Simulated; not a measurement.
# O3Hf2, RPBE: a self-consistent calculation at fixed positions

Program: an electronic-structure code (development build), plane waves with its own PAW datasets. The system is an isolated atom, molecule or cluster in a periodic box.

## Input

Lengths are in Å, energies in eV and positions fractional. Keys for the starting density, mixing and convergence are left out.

```yaml
crystal:
  lattice:
    - [10.151251, 0.0, 0.0]
    - [0.0, 11.582196, 0.0]
    - [0.0, 0.0, 11.505136]
  atoms:
    - { symbol: O, position: [0.603425219, 0.508717627, 0.44653242], spin: 0.4 }
    - { symbol: Hf, position: [0.408101651, 0.56405717, 0.484476893], spin: 0.4 }
    - { symbol: O, position: [0.370883192, 0.658026199, 0.332684321], spin: 0.4 }
    - { symbol: O, position: [0.426993692, 0.609140268, 0.667315679], spin: 0.4 }
    - { symbol: Hf, position: [0.629116808, 0.341973801, 0.543986905], spin: 0.4 }
kpoints:
  mp_grid: { grid: [1, 1, 1], shift: [0.0, 0.0, 0.0] }
magnetization:
  spin_polarized: true
scf:
  occupations: { method: fermi_dirac, width: 0.0125 }
hamiltonian:
  pseudopotentials: { kind: paw }
  xc: rpbe
basis:
  ecutwfc: 420
```

## Result

- Free energy: -33168.2864 eV per cell, -6633.6573 eV per atom (its zero depends on the PAW datasets)
- Energy extrapolated to zero smearing: -33168.2864 eV per cell
- Valence electrons: 70
- k-points at the start of the run: 1
- Spin: collinear
- Total spin moment of the cell: about 0.0 μB

Electrons near each atom are the smooth valence density's integral over a sphere (radii in Å: O 0.95, Hf 1.40). The spheres may overlap, only waves up to 11 Å⁻¹ are summed, and the values aren't ionic charges. The spin moments are the program's own, from other spheres that don't overlap.

| Atom | Electrons | Spin moment, μB |
|---|---|---|
| O 1 | 5.51 | -0.05 |
| Hf 2 | 23.83 | 0.04 |
| O 3 | 5.42 | -0.28 |
| O 4 | 5.37 | -0.43 |
| Hf 5 | 23.55 | 0.28 |

Long-wave Fourier components of the smooth valence density, as its integral over the cell times exp(-iG·r), in electrons:

| h k l | d, Å | Re | Im |
|---|---|---|---|
| 0 1 0 | 11.582 | -50.5 | -1.38 |
| 0 0 1 | 11.505 | -60.0 | 2.26 |
| 1 0 0 | 10.151 | -52.0 | 0.90 |
| 0 1 1 | 8.162 | 51.5 | 4.49 |
| 0 1 -1 | 8.162 | 36.4 | 5.95 |
| 1 1 0 | 7.634 | 63.0 | 1.87 |
| 1 -1 0 | 7.634 | 13.9 | 4.48 |
| 1 0 1 | 7.612 | 38.5 | -5.74 |
| 1 0 -1 | 7.612 | 50.8 | -1.67 |
| 1 1 1 | 6.361 | -55.9 | -0.66 |
| 1 1 -1 | 6.361 | -52.3 | -5.46 |
| 1 -1 1 | 6.361 | -5.68 | -0.44 |
| 1 -1 -1 | 6.361 | -19.9 | 1.19 |
| 0 2 0 | 5.791 | 11.0 | -7.19 |

This state isn't known to be the ground state.
